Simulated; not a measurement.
# Li4Sb4Zn2, PBE: a self-consistent calculation at fixed positions

Program: an electronic-structure code (development build), plane waves with its own PAW datasets. The cell is a known structure type with other elements put in, then strained and with its atoms displaced. It was generated, and needn't be a real material.

## Input

Lengths are in Å, energies in eV and positions fractional. Keys for the starting density, mixing and convergence are left out.

```yaml
crystal:
  lattice:
    - [-0.04573, -0.015418, 6.031474]
    - [5.689924, -3.104293, 2.977271]
    - [5.698837, 3.031942, -3.070136]
  atoms:
    - { symbol: Li, position: [0.315037, 0.069999, 0.672597] }
    - { symbol: Li, position: [0.712876, 0.931926, 0.351042] }
    - { symbol: Li, position: [0.151613, 0.675564, 0.033308] }
    - { symbol: Li, position: [0.801257, 0.350313, 0.925724] }
    - { symbol: Sb, position: [0.294777, 0.815707, 0.402334] }
    - { symbol: Sb, position: [0.742177, 0.177539, 0.598016] }
    - { symbol: Sb, position: [0.224509, 0.394033, 0.826816] }
    - { symbol: Sb, position: [0.77772, 0.593893, 0.155447] }
    - { symbol: Zn, position: [0.27556, 0.469389, 0.520448] }
    - { symbol: Zn, position: [0.745554, 0.498625, 0.486556] }
kpoints:
  mp_grid: { grid: [4, 4, 4], shift: [0.5, 0.5, 0.5] }
magnetization:
  spin_polarized: false
scf:
  occupations: { method: fermi_dirac }
  lower_state_search: "off"
hamiltonian:
  pseudopotentials: { kind: paw }
  xc: pbe
basis:
  ecutwfc: 420
```

## Result

- Free energy: -33393.7212 eV per cell, -3339.3721 eV per atom (its zero depends on the PAW datasets)
- Energy extrapolated to zero smearing: -33393.6389 eV per cell
- Valence electrons: 96
- k-points at the start of the run: 32
- Spin: not polarised

Electrons near each atom are the smooth valence density's integral over a sphere (radii in Å: Li 1.40, Sb 1.40, Zn 1.40). The spheres may overlap, only waves up to 11 Å⁻¹ are summed, and the values aren't ionic charges.

| Atom | Electrons |
|---|---|
| Li 1 | 2.66 |
| Li 2 | 2.56 |
| Li 3 | 2.58 |
| Li 4 | 2.66 |
| Sb 5 | 13.26 |
| Sb 6 | 13.39 |
| Sb 7 | 13.34 |
| Sb 8 | 13.27 |
| Zn 9 | 12.01 |
| Zn 10 | 12.19 |

Long-wave Fourier components of the smooth valence density, as its integral over the cell times exp(-iG·r), in electrons:

| h k l | d, Å | Re | Im |
|---|---|---|---|
| 0 1 1 | 5.694 | 26.4 | 1.98 |
| 0 1 0 | 5.419 | -28.7 | -2.49 |
| 1 0 -1 | 5.365 | -1.37 | -0.69 |
| 0 0 1 | 5.363 | -26.5 | 1.99 |
| 1 1 0 | 5.295 | 1.97 | -2.00 |
| 1 1 -1 | 4.307 | -0.67 | 0.67 |
| 1 0 0 | 4.284 | -1.19 | 0.94 |
| 1 -1 -1 | 3.457 | 29.3 | -4.67 |
| 1 0 -2 | 3.439 | -28.3 | 4.25 |
| 1 2 0 | 3.431 | 30.4 | 0.75 |
| 1 1 1 | 3.391 | -33.6 | 0.16 |
| 0 2 1 | 3.244 | -12.7 | -3.96 |
| 1 -1 -2 | 3.236 | -0.35 | 0.12 |
| 0 1 2 | 3.208 | -16.3 | 1.82 |

This state isn't known to be the ground state.
